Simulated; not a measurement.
# Fe2V4As8, a composed functional: a self-consistent calculation at fixed positions

Program: an electronic-structure code (development build), plane waves with its own PAW datasets. The cell is a known structure type with other elements put in, then strained and with its atoms displaced. It was generated, and needn't be a real material.

## Input

Lengths are in Å, energies in eV and positions fractional. Keys for the starting density, mixing and convergence are left out.

```yaml
crystal:
  lattice:
    - [-0.025979, 5.074531, 5.080822]
    - [5.074967, -0.027887, 5.082729]
    - [5.083369, 5.084841, -0.036289]
  atoms:
    - { symbol: Fe, position: [0.036002, 0.988324, 0.975014] }
    - { symbol: Fe, position: [0.238046, 0.257945, 0.245339] }
    - { symbol: V, position: [0.61951, 0.602932, 0.628509] }
    - { symbol: V, position: [0.112596, 0.641435, 0.61357] }
    - { symbol: V, position: [0.626825, 0.61315, 0.145901] }
    - { symbol: V, position: [0.627551, 0.134285, 0.605949] }
    - { symbol: As, position: [0.396432, 0.379927, 0.394388] }
    - { symbol: As, position: [0.400472, 0.886686, 0.853717] }
    - { symbol: As, position: [0.384948, 0.401819, 0.847661] }
    - { symbol: As, position: [0.880187, 0.406926, 0.853814] }
    - { symbol: As, position: [0.881407, 0.364454, 0.360293] }
    - { symbol: As, position: [0.860788, 0.878149, 0.885334] }
    - { symbol: As, position: [0.379431, 0.853207, 0.400266] }
    - { symbol: As, position: [0.835833, 0.8651, 0.404758] }
kpoints:
  mp_grid: { grid: [3, 3, 3], shift: [0.0, 0.0, 0.5] }
magnetization:
  spin_polarized: false
scf:
  occupations: { method: fermi_dirac }
  lower_state_search: "off"
hamiltonian:
  pseudopotentials: { kind: paw }
  xc:
    exchange: { pbe: { weight: 1.0, kappa: 0.683, mu: 0.1778 } }
    correlation: pbesol
basis:
  ecutwfc: 420
```

## Result

- Free energy: -59263.3569 eV per cell, -4233.0969 eV per atom (its zero depends on the PAW datasets)
- Energy extrapolated to zero smearing: -59263.0215 eV per cell
- Valence electrons: 204
- k-points at the start of the run: 14
- Spin: not polarised

Electrons near each atom are the smooth valence density's integral over a sphere (radii in Å: Fe 1.40, V 1.40, As 1.40). The spheres may overlap, only waves up to 11 Å⁻¹ are summed, and the values aren't ionic charges.

| Atom | Electrons |
|---|---|
| Fe 1 | 15.91 |
| Fe 2 | 15.92 |
| V 3 | 12.55 |
| V 4 | 12.37 |
| V 5 | 12.35 |
| V 6 | 12.52 |
| As 7 | 14.37 |
| As 8 | 14.32 |
| As 9 | 14.31 |
| As 10 | 14.20 |
| As 11 | 14.46 |
| As 12 | 14.20 |
| As 13 | 14.25 |
| As 14 | 14.20 |

Long-wave Fourier components of the smooth valence density, as its integral over the cell times exp(-iG·r), in electrons:

| h k l | d, Å | Re | Im |
|---|---|---|---|
| 0 0 1 | 5.905 | -10.7 | 8.49 |
| 0 1 0 | 5.892 | -7.44 | 5.45 |
| 1 0 0 | 5.889 | -6.43 | 4.86 |
| 1 1 1 | 5.849 | -7.37 | -3.61 |
| 1 1 0 | 5.100 | -0.43 | -2.74 |
| 1 0 1 | 5.093 | 7.81 | -3.22 |
| 0 1 1 | 5.092 | -1.96 | 3.30 |
| 0 1 -1 | 3.618 | 26.8 | -2.13 |
| 1 0 -1 | 3.616 | 25.6 | -2.23 |
| 1 -1 0 | 3.607 | 24.5 | -0.59 |
| 1 1 2 | 3.595 | 25.4 | 11.8 |
| 1 2 1 | 3.591 | 25.5 | 3.66 |
| 2 1 1 | 3.590 | 25.2 | 1.36 |
| 1 1 -1 | 3.086 | 20.5 | -26.2 |

This state isn't known to be the ground state.
